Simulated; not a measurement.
# Ca7N2Tl3, PBE: a self-consistent calculation at fixed positions

Program: an electronic-structure code (development build), plane waves with its own PAW datasets. The cell is strained, with displaced atoms. It was generated, and needn't be a real material.

## Input

Lengths are in Å, energies in eV and positions fractional. Keys for the starting density, mixing and convergence are left out.

```yaml
crystal:
  lattice:
    - [4.905838, -0.005095, -0.027069]
    - [2.465791, -12.389814, -0.083434]
    - [0.026958, -0.027553, -4.832879]
  atoms:
    - { symbol: Ca, position: [0.031134, 0.981517, 0.01482] }
    - { symbol: "N", position: [0.14112, 0.77814, 0.015] }
    - { symbol: "N", position: [0.926317, 0.204644, 0.960803] }
    - { symbol: Ca, position: [0.415284, 0.207586, 0.980707] }
    - { symbol: Ca, position: [0.605555, 0.805571, 0.082181] }
    - { symbol: Ca, position: [0.203127, 0.609147, 0.993855] }
    - { symbol: Ca, position: [0.774517, 0.388433, 0.9858] }
    - { symbol: Tl, position: [0.279195, 0.412535, 0.540927] }
    - { symbol: Tl, position: [0.736386, 0.570553, 0.523833] }
    - { symbol: Tl, position: [0.531558, 0.995566, 0.490217] }
    - { symbol: Ca, position: [0.141913, 0.774489, 0.548505] }
    - { symbol: Ca, position: [0.870841, 0.222172, 0.478853] }
kpoints:
  mp_grid: { grid: [4, 2, 4], shift: [0.0, 0.5, 0.5] }
magnetization:
  spin_polarized: false
scf:
  occupations: { method: fermi_dirac }
  lower_state_search: "off"
hamiltonian:
  pseudopotentials: { kind: paw }
  xc: pbe
basis:
  ecutwfc: 420
```

## Result

- Free energy: -47824.6839 eV per cell, -3985.3903 eV per atom (its zero depends on the PAW datasets)
- Energy extrapolated to zero smearing: -47824.5827 eV per cell
- Valence electrons: 119
- k-points at the start of the run: 16
- Spin: not polarised

Electrons near each atom are the smooth valence density's integral over a sphere (radii in Å: Ca 1.40, N 1.02, Tl 1.40). The spheres may overlap, only waves up to 11 Å⁻¹ are summed, and the values aren't ionic charges.

| Atom | Electrons |
|---|---|
| Ca 1 | 8.44 |
| N 2 | 4.82 |
| N 3 | 4.72 |
| Ca 4 | 8.53 |
| Ca 5 | 8.54 |
| Ca 6 | 8.70 |
| Ca 7 | 8.60 |
| Tl 8 | 11.39 |
| Tl 9 | 11.37 |
| Tl 10 | 11.35 |
| Ca 11 | 8.60 |
| Ca 12 | 8.55 |

Long-wave Fourier components of the smooth valence density, as its integral over the cell times exp(-iG·r), in electrons:

| h k l | d, Å | Re | Im |
|---|---|---|---|
| 0 1 0 | 12.387 | -3.47 | 0.08 |
| 0 2 0 | 6.193 | -3.70 | 3.73 |
| 0 0 1 | 4.832 | 1.49 | 2.85 |
| 1 1 0 | 4.814 | 5.56 | 1.37 |
| 1 0 0 | 4.810 | 2.73 | -0.24 |
| 0 1 1 | 4.519 | 10.2 | -5.31 |
| 0 1 -1 | 4.485 | 2.93 | 6.68 |
| 1 2 0 | 4.221 | -5.13 | 1.02 |
| 1 -1 0 | 4.214 | -11.2 | -0.56 |
| 0 3 0 | 4.129 | -2.18 | 3.37 |
| 0 2 1 | 3.831 | -13.0 | 1.22 |
| 0 2 -1 | 3.789 | -15.2 | -0.91 |
| 1 3 0 | 3.490 | -13.1 | -0.60 |
| 1 -2 0 | 3.482 | -9.58 | 5.68 |

This state isn't known to be the ground state.
